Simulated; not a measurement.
# KAg2PS4, a composed functional: a self-consistent calculation at fixed positions

Program: an electronic-structure code (development build), plane waves with its own PAW datasets. The cell is strained, with displaced atoms. It was generated, and needn't be a real material.

## Input

Lengths are in Å, energies in eV and positions fractional. Keys for the starting density, mixing and convergence are left out.

```yaml
crystal:
  lattice:
    - [-3.396098, 3.400087, 4.185214]
    - [3.396707, -3.404698, 4.189462]
    - [3.401378, 3.409979, -4.188966]
  atoms:
    - { symbol: K, position: [0.493939, 0.497343, 0.001944] }
    - { symbol: Ag, position: [0.745208, 0.232044, 0.482049] }
    - { symbol: Ag, position: [0.251291, 0.748728, 0.513258] }
    - { symbol: P, position: [0.999932, 0.997905, 0.003973] }
    - { symbol: S, position: [0.329357, 0.324639, 0.374441] }
    - { symbol: S, position: [0.710303, 0.07895, 0.041059] }
    - { symbol: S, position: [0.945433, 0.974697, 0.650644] }
    - { symbol: S, position: [0.049408, 0.640593, 0.979825] }
kpoints:
  mp_grid: { grid: [4, 4, 4], shift: [0.0, 0.0, 0.0] }
magnetization:
  spin_polarized: false
scf:
  occupations: { method: tetrahedron }
  lower_state_search: "off"
hamiltonian:
  pseudopotentials: { kind: paw }
  xc: { exchange: r2scan, correlation: pbesol }
basis:
  ecutwfc: 500
```

## Result

- Free energy: -21170.8835 eV per cell, -2646.3604 eV per atom (its zero depends on the PAW datasets)
- Valence electrons: 76
- k-points at the start of the run: 36
- Spin: not polarised

Electrons near each atom are the smooth valence density's integral over a sphere (radii in Å: K 1.40, Ag 1.40, P 1.39, S 1.32). The spheres may overlap, only waves up to 11 Å⁻¹ are summed, and the values aren't ionic charges.

| Atom | Electrons |
|---|---|
| K 1 | 7.83 |
| Ag 2 | 18.05 |
| Ag 3 | 17.86 |
| P 4 | 5.09 |
| S 5 | 5.40 |
| S 6 | 5.50 |
| S 7 | 5.48 |
| S 8 | 5.28 |

Long-wave Fourier components of the smooth valence density, as the integral over the cell of the density times exp(-iG·r), in electrons:

| h k l | d, Å | Re | Im |
|---|---|---|---|
| 0 1 -1 | 5.287 | 2.13 | 0.11 |
| 1 0 0 | 5.281 | 1.08 | 0.25 |
| 0 1 0 | 5.278 | 1.56 | -1.99 |
| 1 0 -1 | 5.278 | -1.17 | -1.33 |
| 0 0 1 | 4.815 | -18.9 | -0.75 |
| 1 -1 0 | 4.808 | -19.9 | 3.20 |
| 1 1 -1 | 4.187 | -23.4 | -1.25 |
| 1 -1 1 | 3.405 | 26.5 | -0.18 |
| 1 -1 -1 | 3.399 | 25.7 | -1.72 |
| 1 1 -2 | 3.161 | 32.1 | 10.7 |
| 0 2 -1 | 3.159 | 33.0 | -7.10 |
| 1 1 0 | 3.159 | 33.6 | 11.3 |
| 2 0 -1 | 3.156 | 32.7 | -8.77 |
| 0 1 -2 | 2.864 | -8.84 | 5.35 |

This state isn't known to be the ground state.
